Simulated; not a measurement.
# CoF6Sn, a composed functional: a self-consistent calculation at fixed positions

Program: an electronic-structure code (development build), plane waves with its own PAW datasets. The cell is a known structure type with other elements put in, at an estimated volume. It was generated, and needn't be a real material.

## Input

Lengths are in Å, energies in eV and positions fractional. Keys for the starting density, mixing and convergence are left out.

```yaml
crystal:
  lattice:
    - [5.17845, 0.0, 0.0]
    - [-2.589225, 4.484671, 0.0]
    - [-2.589225, 1.49489, 4.567212]
  atoms:
    - { symbol: Co, position: [0.5, 0.5, 0.5] }
    - { symbol: F, position: [0.421, 0.981, 0.249] }
    - { symbol: F, position: [0.019, 0.191, 0.249] }
    - { symbol: F, position: [0.809, 0.579, 0.249] }
    - { symbol: F, position: [0.579, 0.019, 0.751] }
    - { symbol: F, position: [0.981, 0.809, 0.751] }
    - { symbol: F, position: [0.191, 0.421, 0.751] }
    - { symbol: Sn, position: [0.0, 0.0, 0.0] }
kpoints:
  mp_grid: { grid: [4, 4, 4], shift: [0.0, 0.0, 0.0] }
magnetization:
  spin_polarized: false
scf:
  occupations: { method: fermi_dirac }
  lower_state_search: "off"
hamiltonian:
  pseudopotentials: { kind: paw }
  xc: { exchange: b88, correlation: none }
basis:
  ecutwfc: 420
```

## Result

- Free energy: -15876.0694 eV per cell, -1984.5087 eV per atom (its zero depends on the PAW datasets)
- Energy extrapolated to zero smearing: -15875.9466 eV per cell
- Valence electrons: 73
- k-points at the start of the run: 14
- Spin: not polarised

Electrons near each atom are the smooth valence density's integral over a sphere (radii in Å: Co 1.39, F 0.96, Sn 1.40). The spheres may overlap, only waves up to 11 Å⁻¹ are summed, and the values aren't ionic charges.

| Atom | Electrons |
|---|---|
| Co 1 | 15.53 |
| F 2 | 6.69 |
| F 3 | 6.69 |
| F 4 | 6.69 |
| F 5 | 6.69 |
| F 6 | 6.69 |
| F 7 | 6.69 |
| Sn 8 | 12.95 |

Long-wave Fourier components of the smooth valence density, as its integral over the cell times exp(-iG·r), in electrons:

| h k l | d, Å | Re | Im |
|---|---|---|---|
| 0 0 1 | 4.567 | -3.77 | 0.00 |
| 1 0 0 | 4.262 | 1.86 | 0.00 |
| 1 -1 -1 | 4.262 | 1.86 | 0.00 |
| 0 1 0 | 4.262 | 1.86 | 0.00 |
| 0 1 1 | 3.752 | 18.8 | 0.00 |
| 1 0 -1 | 3.752 | 18.8 | 0.00 |
| 1 -1 0 | 3.752 | 18.8 | 0.00 |
| 0 1 -1 | 2.722 | 22.7 | 0.00 |
| 1 0 1 | 2.722 | 22.7 | 0.00 |
| 1 -1 -2 | 2.722 | 22.7 | 0.00 |
| 1 1 0 | 2.589 | 5.31 | 0.00 |
| 2 -1 -1 | 2.589 | 5.31 | 0.00 |
| 1 -2 -1 | 2.589 | 5.31 | 0.00 |
| 0 1 2 | 2.338 | -8.87 | 0.00 |

This state isn't known to be the ground state.
